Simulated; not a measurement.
# Sr2F2Zn2Sb2, a composed functional: a self-consistent calculation at fixed positions

Program: an electronic-structure code (development build), plane waves with its own PAW datasets. The cell is disordered. It was generated, and needn't be a real material.

## Input

Lengths are in Å, energies in eV and positions fractional. Keys for the starting density, mixing and convergence are left out.

```yaml
crystal:
  lattice:
    - [6.077768, 0.111967, 0.419446]
    - [1.135749, 5.80845, 0.636726]
    - [0.070736, -1.952167, 5.420287]
  atoms:
    - { symbol: Sr, position: [0.918014, 0.906288, 0.266144] }
    - { symbol: Sr, position: [0.480596, 0.798348, 0.872107] }
    - { symbol: F, position: [0.498441, 0.183341, 0.228343] }
    - { symbol: F, position: [0.013056, 0.255908, 0.694369] }
    - { symbol: Zn, position: [0.713403, 0.302607, 0.972225] }
    - { symbol: Zn, position: [0.407793, 0.607897, 0.335748] }
    - { symbol: Sb, position: [0.400186, 0.265215, 0.643482] }
    - { symbol: Sb, position: [0.135732, 0.324365, 0.111387] }
kpoints:
  mp_grid: { grid: [3, 3, 3], shift: [0.0, 0.0, 0.5] }
magnetization:
  spin_polarized: false
scf:
  occupations: { method: fermi_dirac }
  lower_state_search: "off"
hamiltonian:
  pseudopotentials: { kind: paw }
  xc:
    exchange: { pbe: { weight: 1.0, kappa: 0.917, mu: 0.209 } }
    correlation: lda
basis:
  ecutwfc: 420
```

## Result

- Free energy: -28568.6861 eV per cell, -3571.0858 eV per atom (its zero depends on the PAW datasets)
- Energy extrapolated to zero smearing: -28568.6470 eV per cell
- Valence electrons: 88
- k-points at the start of the run: 14
- Spin: not polarised

Electrons near each atom are the smooth valence density's integral over a sphere (radii in Å: Sr 1.40, F 0.96, Zn 1.40, Sb 1.40). The spheres may overlap, only waves up to 11 Å⁻¹ are summed, and the values aren't ionic charges.

| Atom | Electrons |
|---|---|
| Sr 1 | 8.01 |
| Sr 2 | 8.10 |
| F 3 | 6.75 |
| F 4 | 6.69 |
| Zn 5 | 11.22 |
| Zn 6 | 11.19 |
| Sb 7 | 13.12 |
| Sb 8 | 13.18 |

Long-wave Fourier components of the smooth valence density, as its integral over the cell times exp(-iG·r), in electrons:

| h k l | d, Å | Re | Im |
|---|---|---|---|
| 1 0 0 | 5.902 | -14.4 | -10.4 |
| 0 1 0 | 5.629 | -7.77 | -28.4 |
| 0 0 1 | 5.566 | 9.93 | -7.88 |
| 1 1 0 | 4.667 | 1.39 | 3.76 |
| 0 1 -1 | 4.568 | -10.3 | -9.89 |
| 1 0 1 | 4.331 | 2.95 | 5.62 |
| 1 0 -1 | 3.816 | 7.66 | 11.5 |
| 1 1 -1 | 3.781 | -11.9 | -4.22 |
| 1 -1 0 | 3.661 | 6.60 | 11.1 |
| 0 1 1 | 3.541 | 7.14 | -5.73 |
| 1 -1 1 | 3.465 | -7.23 | -2.31 |
| 1 1 1 | 3.401 | 9.17 | -14.1 |
| 2 0 0 | 2.951 | 15.2 | 7.80 |
| 2 1 0 | 2.915 | -6.38 | 4.65 |

This state isn't known to be the ground state.
